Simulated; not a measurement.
# Nd4In4, PBE +U: a self-consistent calculation at fixed positions

Program: an electronic-structure code (development build), plane waves with its own PAW datasets. The cell is a known structure type with other elements put in, at an estimated volume. It was generated, and needn't be a real material.

## Input

Lengths are in Å, energies in eV and positions fractional. Keys for the starting density, mixing and convergence are left out.

```yaml
crystal:
  lattice:
    - [9.2715831, 0.0, 0.0]
    - [2.31789578, -5.86921602, 0.0]
    - [0.0, 0.0, -4.3713379]
  atoms:
    - { symbol: Nd, position: [0.07105, 0.7158, 0.75], spin: 3.0 }
    - { symbol: Nd, position: [0.57105, 0.7158, 0.75], spin: 3.0 }
    - { symbol: Nd, position: [0.42895, 0.2842, 0.25], spin: 3.0 }
    - { symbol: Nd, position: [0.92895, 0.2842, 0.25], spin: 3.0 }
    - { symbol: In, position: [0.21185, 0.1526, 0.75] }
    - { symbol: In, position: [0.71185, 0.1526, 0.75] }
    - { symbol: In, position: [0.28815, 0.8474, 0.25] }
    - { symbol: In, position: [0.78815, 0.8474, 0.25] }
kpoints:
  mp_grid: { grid: [2, 3, 4], shift: [0.5, 0.5, 0.5] }
magnetization:
  spin_polarized: true
scf:
  occupations: { method: fermi_dirac }
hamiltonian:
  pseudopotentials: { kind: paw }
  xc: pbe
  hubbard:
    projectors: all-electron-ortho-atomic
    sites: [{ species: Nd, l: f, u_eff: 3.3 }]
basis:
  ecutwfc: 420
```

## Result

- Free energy: -51716.5149 eV per cell, -6464.5644 eV per atom (its zero depends on the PAW datasets)
- Energy extrapolated to zero smearing: -51716.3628 eV per cell
- Valence electrons: 108
- k-points at the start of the run: 12 (the crystal's symmetry wasn't imposed)
- Spin: collinear
- Total spin moment of the cell: about 14.3 μB

Electrons near each atom are the smooth valence density's integral over a sphere (radii in Å: Nd 1.40, In 1.40). The spheres may overlap, only waves up to 11 Å⁻¹ are summed, and the values aren't ionic charges. The spin moments are the program's own, from other spheres that don't overlap.

| Atom | Electrons | Spin moment, μB |
|---|---|---|
| Nd 1 | 11.43 | 3.25 |
| Nd 2 | 11.43 | 3.25 |
| Nd 3 | 11.43 | 3.25 |
| Nd 4 | 11.43 | 3.25 |
| In 5 | 11.65 | 0.00 |
| In 6 | 11.65 | 0.00 |
| In 7 | 11.65 | 0.00 |
| In 8 | 11.65 | 0.00 |

Long-wave Fourier components of the smooth valence density, as the integral over the cell of the density times exp(-iG·r), in electrons:

| h k l | d, Å | Re | Im |
|---|---|---|---|
| 0 1 0 | 5.869 | 16.1 | 0.00 |
| 2 1 0 | 4.312 | -11.4 | 0.00 |
| 2 0 0 | 4.312 | -11.4 | 0.00 |
| 0 1 1 | 3.506 | -1.84 | 0.01 |
| 0 1 -1 | 3.506 | 1.84 | 0.01 |
| 2 1 1 | 3.070 | -35.0 | 0.01 |
| 2 1 -1 | 3.070 | 35.0 | 0.01 |
| 2 0 1 | 3.070 | 35.0 | -0.01 |
| 2 0 -1 | 3.070 | -35.0 | -0.01 |
| 2 2 0 | 2.990 | -26.9 | 0.00 |
| 2 -1 0 | 2.990 | -26.9 | 0.00 |
| 0 2 0 | 2.935 | -33.3 | 0.00 |
| 2 2 1 | 2.468 | -33.1 | 0.00 |
| 2 2 -1 | 2.468 | 33.1 | 0.00 |

This state isn't known to be the ground state. An open f shell has many self-consistent states, and a run often ends in a higher one.
